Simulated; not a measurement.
# Si10Ho2, r2SCAN: a self-consistent calculation at fixed positions

Program: an electronic-structure code (development build), plane waves with its own PAW datasets. The cell is a known structure type with other elements put in, at an estimated volume. It was generated, and needn't be a real material.

## Input

Lengths are in Å, energies in eV and positions fractional. Keys for the starting density, mixing and convergence are left out.

```yaml
crystal:
  lattice:
    - [4.707519, 0.0, 0.0]
    - [0.0, 9.217706, 0.0]
    - [-1.305198, 0.0, 5.119368]
  atoms:
    - { symbol: Si, position: [0.8804, 0.0901, 0.5395] }
    - { symbol: Si, position: [0.1196, 0.5901, 0.4605] }
    - { symbol: Si, position: [0.1196, 0.9099, 0.4605] }
    - { symbol: Si, position: [0.8804, 0.4099, 0.5395] }
    - { symbol: Ho, position: [0.4673, 0.25, 0.13389] }
    - { symbol: Ho, position: [0.5327, 0.75, 0.86611] }
    - { symbol: Si, position: [0.7918, 0.03809, 0.8947] }
    - { symbol: Si, position: [0.2082, 0.53809, 0.1053] }
    - { symbol: Si, position: [0.2082, 0.96191, 0.1053] }
    - { symbol: Si, position: [0.7918, 0.46191, 0.8947] }
    - { symbol: Si, position: [0.2113, 0.25, 0.5806] }
    - { symbol: Si, position: [0.7887, 0.75, 0.4194] }
kpoints:
  mp_grid: { grid: [4, 2, 4], shift: [0.0, 0.0, 0.5] }
magnetization:
  spin_polarized: false
scf:
  occupations: { method: cold, width: 0.0228 }
  lower_state_search: standard
hamiltonian:
  pseudopotentials: { kind: paw }
  xc: r2scan
basis:
  ecutwfc: 500
```

## Result

- Free energy: -29036.2655 eV per cell, -2419.6888 eV per atom (its zero depends on the PAW datasets)
- Energy extrapolated to zero smearing: -29036.2656 eV per cell
- Valence electrons: 82
- k-points at the start of the run: 16
- Spin: not polarised

Electrons near each atom are the smooth valence density's integral over a sphere (radii in Å: Si 1.40, Ho 1.40). The spheres may overlap, only waves up to 11 Å⁻¹ are summed, and the values aren't ionic charges.

| Atom | Electrons |
|---|---|
| Si 1 | 4.05 |
| Si 2 | 4.05 |
| Si 3 | 4.05 |
| Si 4 | 4.05 |
| Ho 5 | 19.01 |
| Ho 6 | 19.01 |
| Si 7 | 3.72 |
| Si 8 | 3.72 |
| Si 9 | 3.72 |
| Si 10 | 3.72 |
| Si 11 | 3.70 |
| Si 12 | 3.70 |

Long-wave Fourier components of the smooth valence density, as its integral over the cell times exp(-iG·r), in electrons:

| h k l | d, Å | Re | Im |
|---|---|---|---|
| 0 0 1 | 5.119 | 16.8 | 0.00 |
| 0 2 0 | 4.609 | -26.1 | 0.00 |
| 1 0 0 | 4.562 | -22.5 | 0.00 |
| 0 1 1 | 4.476 | -20.2 | 0.00 |
| 0 1 -1 | 4.476 | 20.2 | 0.00 |
| 1 1 0 | 4.088 | -5.64 | 0.00 |
| 1 -1 0 | 4.088 | 5.64 | 0.00 |
| 1 0 -1 | 3.921 | -16.4 | 0.00 |
| 1 1 -1 | 3.608 | -25.9 | 0.00 |
| 1 -1 -1 | 3.608 | 25.9 | 0.00 |
| 0 2 1 | 3.425 | -15.1 | 0.00 |
| 0 2 -1 | 3.425 | -15.1 | 0.00 |
| 1 2 0 | 3.242 | 30.2 | 0.00 |
| 1 -2 0 | 3.242 | 30.2 | 0.00 |

This state isn't known to be the ground state.
